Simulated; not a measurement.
# B2Os3Lu, PBE: a self-consistent calculation at fixed positions

Program: an electronic-structure code (development build), plane waves with its own PAW datasets. The cell is strained, with displaced atoms. It was generated, and needn't be a real material.

## Input

Lengths are in Å, energies in eV and positions fractional. Keys for the starting density, mixing and convergence are left out.

```yaml
crystal:
  lattice:
    - [5.311028, -0.003082, -0.004979]
    - [-2.658183, 4.58933, 0.002032]
    - [-0.002797, -0.000297, 2.980726]
  atoms:
    - { symbol: B, position: [0.341719, 0.661002, 0.039053] }
    - { symbol: B, position: [0.662899, 0.330052, 0.997076] }
    - { symbol: Os, position: [0.504051, 0.024537, 0.485347] }
    - { symbol: Os, position: [0.496427, 0.507131, 0.503641] }
    - { symbol: Os, position: [0.009079, 0.50699, 0.479153] }
    - { symbol: Lu, position: [0.981165, 0.990029, 0.997396] }
kpoints:
  mp_grid: { grid: [4, 4, 6], shift: [0.0, 0.0, 0.0] }
magnetization:
  spin_polarized: false
scf:
  occupations: { method: fermi_dirac }
  lower_state_search: "off"
hamiltonian:
  pseudopotentials: { kind: paw }
  xc: pbe
basis:
  ecutwfc: 420
```

## Result

- Free energy: -49198.6385 eV per cell, -8199.7731 eV per atom (its zero depends on the PAW datasets)
- Energy extrapolated to zero smearing: -49198.5807 eV per cell
- Valence electrons: 79
- k-points at the start of the run: 52
- Spin: not polarised

Electrons near each atom are the smooth valence density's integral over a sphere (radii in Å: B 1.15, Os 1.40, Lu 1.40). The spheres may overlap, only waves up to 11 Å⁻¹ are summed, and the values aren't ionic charges.

| Atom | Electrons |
|---|---|
| B 1 | 3.72 |
| B 2 | 3.70 |
| Os 3 | 15.55 |
| Os 4 | 15.61 |
| Os 5 | 15.50 |
| Lu 6 | 23.13 |

Long-wave Fourier components of the smooth valence density, as its integral over the cell times exp(-iG·r), in electrons:

| h k l | d, Å | Re | Im |
|---|---|---|---|
| 1 -1 0 | 4.599 | 6.53 | 0.66 |
| 1 0 0 | 4.594 | 6.01 | 1.84 |
| 0 1 0 | 4.588 | 6.12 | 0.44 |
| 0 0 1 | 2.981 | -7.10 | -1.90 |
| 2 -1 0 | 2.655 | 9.87 | 3.27 |
| 1 -2 0 | 2.652 | 10.5 | -3.23 |
| 1 1 0 | 2.649 | 10.0 | 5.01 |
| 1 -1 -1 | 2.503 | 21.3 | -0.97 |
| 1 0 -1 | 2.502 | 21.7 | 2.30 |
| 0 1 -1 | 2.500 | 21.4 | 0.85 |
| 1 -1 1 | 2.499 | 21.6 | 3.38 |
| 0 1 1 | 2.499 | 21.7 | 1.90 |
| 1 0 1 | 2.499 | 21.1 | 2.17 |
| 2 -2 0 | 2.299 | 32.2 | 4.05 |

This state isn't known to be the ground state.
